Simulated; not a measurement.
# Tl2Cs2S4, PBE: a self-consistent calculation at fixed positions

Program: an electronic-structure code (development build), plane waves with its own PAW datasets. The cell is a known structure type with other elements put in, then strained and with its atoms displaced. It was generated, and needn't be a real material.

## Input

Lengths are in Å, energies in eV and positions fractional. Keys for the starting density, mixing and convergence are left out.

```yaml
crystal:
  lattice:
    - [3.832389, 6.306949, 0.039601]
    - [3.850273, -6.317822, -0.039496]
    - [2.386296, -0.038569, -5.627971]
  atoms:
    - { symbol: Tl, position: [0.000567, 0.998125, 0.723679] }
    - { symbol: Tl, position: [0.021, 0.01687, 0.220808] }
    - { symbol: Cs, position: [0.371668, 0.667965, 0.747072] }
    - { symbol: Cs, position: [0.640124, 0.319774, 0.278627] }
    - { symbol: S, position: [0.26866, 0.093766, 0.927104] }
    - { symbol: S, position: [0.924448, 0.709037, 0.592432] }
    - { symbol: S, position: [0.722592, 0.931313, 0.111384] }
    - { symbol: S, position: [0.081944, 0.263693, 0.445563] }
kpoints:
  mp_grid: { grid: [3, 3, 3], shift: [0.0, 0.0, 0.5] }
magnetization:
  spin_polarized: false
scf:
  occupations: { method: fermi_dirac, width: 0.0135 }
  lower_state_search: "off"
hamiltonian:
  pseudopotentials: { kind: paw }
  xc: pbe
basis:
  ecutwfc: 420
```

## Result

- Free energy: -37838.1036 eV per cell, -4729.7629 eV per atom (its zero depends on the PAW datasets)
- Energy extrapolated to zero smearing: -37838.1036 eV per cell
- Valence electrons: 68
- k-points at the start of the run: 14
- Spin: not polarised

Electrons near each atom are the smooth valence density's integral over a sphere (radii in Å: Tl 1.40, Cs 1.40, S 1.32). The spheres may overlap, only waves up to 11 Å⁻¹ are summed, and the values aren't ionic charges.

| Atom | Electrons |
|---|---|
| Tl 1 | 11.94 |
| Tl 2 | 11.97 |
| Cs 3 | 6.68 |
| Cs 4 | 6.68 |
| S 5 | 5.76 |
| S 6 | 5.42 |
| S 7 | 5.45 |
| S 8 | 5.77 |

Long-wave Fourier components of the smooth valence density, as its integral over the cell times exp(-iG·r), in electrons:

| h k l | d, Å | Re | Im |
|---|---|---|---|
| 1 -1 0 | 6.312 | 23.9 | -0.03 |
| 1 0 0 | 6.177 | 20.2 | -1.30 |
| 0 1 0 | 6.165 | 22.6 | -2.05 |
| 0 0 1 | 5.628 | -1.63 | 0.19 |
| 0 1 1 | 5.135 | -4.20 | -1.57 |
| 1 0 1 | 5.095 | 2.85 | -0.22 |
| 1 -1 -1 | 4.227 | 2.19 | -0.48 |
| 1 -1 1 | 4.175 | -0.81 | 1.00 |
| 1 1 1 | 3.719 | 0.29 | -0.20 |
| 2 -1 0 | 3.620 | 22.0 | -3.84 |
| 1 -2 0 | 3.613 | 22.7 | 1.81 |
| 1 0 -1 | 3.603 | -13.0 | -1.64 |
| 0 1 -1 | 3.584 | 15.9 | 1.66 |
| 1 1 0 | 3.537 | 15.3 | -1.90 |

This state isn't known to be the ground state.
